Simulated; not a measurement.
# In6Ho2, PBE: a self-consistent calculation at fixed positions

Program: an electronic-structure code (development build), plane waves with its own PAW datasets. The cell matches entry 2310947 of the Crystallography Open Database, at 1.038 times its volume per atom.

## Input

Lengths are in Å, energies in eV and positions fractional. Keys for the starting density, mixing and convergence are left out.

```yaml
crystal:
  lattice:
    - [4.62767792, 0.0, 4.62767792]
    - [0.0, 4.62767792, 0.0]
    - [4.62767792, 0.0, -4.62767792]
  atoms:
    - { symbol: In, position: [0.25, 0.5, 0.75], spin: 0.0 }
    - { symbol: In, position: [0.75, 0.5, 0.25], spin: 0.0 }
    - { symbol: In, position: [0.0, 0.0, 0.5], spin: 0.0 }
    - { symbol: In, position: [0.5, 0.0, 0.0], spin: 0.0 }
    - { symbol: In, position: [0.25, 0.5, 0.25], spin: 0.0 }
    - { symbol: In, position: [0.75, 0.5, 0.75], spin: 0.0 }
    - { symbol: Ho, position: [0.0, 0.0, 0.0], spin: 4.0 }
    - { symbol: Ho, position: [0.5, 0.0, 0.5], spin: -4.0 }
kpoints:
  mp_grid: { grid: [3, 4, 3], shift: [0.0, 0.5, 0.0] }
magnetization:
  spin_polarized: true
scf:
  occupations: { method: fermi_dirac }
hamiltonian:
  pseudopotentials: { kind: paw }
  xc: pbe
basis:
  ecutwfc: 420
```

## Result

- Free energy: -56228.9974 eV per cell, -7028.6247 eV per atom (its zero depends on the PAW datasets)
- Energy extrapolated to zero smearing: -56228.8287 eV per cell
- Valence electrons: 120
- k-points at the start of the run: 18 (the crystal's symmetry wasn't imposed)
- Spin: collinear
- Total spin moment of the cell: about 0.0 μB

Electrons near each atom are the smooth valence density's integral over a sphere (radii in Å: In 1.40, Ho 1.40). The spheres may overlap, only waves up to 11 Å⁻¹ are summed, and the values aren't ionic charges. The spin moments are the program's own, from other spheres that don't overlap.

| Atom | Electrons | Spin moment, μB |
|---|---|---|
| In 1 | 11.47 | 0.00 |
| In 2 | 11.47 | 0.00 |
| In 3 | 11.47 | 0.00 |
| In 4 | 11.47 | 0.00 |
| In 5 | 11.47 | 0.00 |
| In 6 | 11.47 | 0.00 |
| Ho 7 | 18.91 | 3.52 |
| Ho 8 | 18.91 | -3.52 |

Long-wave Fourier components of the smooth valence density, as its integral over the cell times exp(-iG·r), in electrons:

| h k l | d, Å | Re | Im |
|---|---|---|---|
| 0 1 0 | 4.628 | 13.8 | 0.00 |
| 1 0 1 | 4.628 | 13.8 | 0.00 |
| 1 0 -1 | 4.628 | 13.8 | 0.00 |
| 0 0 2 | 3.272 | 12.2 | 0.00 |
| 1 1 1 | 3.272 | 12.2 | 0.00 |
| 1 1 -1 | 3.272 | 12.2 | 0.00 |
| 1 -1 1 | 3.272 | 12.2 | 0.00 |
| 1 -1 -1 | 3.272 | 12.2 | 0.00 |
| 2 0 0 | 3.272 | 12.2 | 0.00 |
| 0 1 2 | 2.672 | 65.2 | 0.00 |
| 0 1 -2 | 2.672 | 65.2 | 0.00 |
| 2 1 0 | 2.672 | 65.2 | 0.00 |
| 2 -1 0 | 2.672 | 65.2 | 0.00 |
| 0 2 0 | 2.314 | 56.3 | 0.00 |

This state isn't known to be the ground state. An open f shell has many self-consistent states, and a run often ends in a higher one.
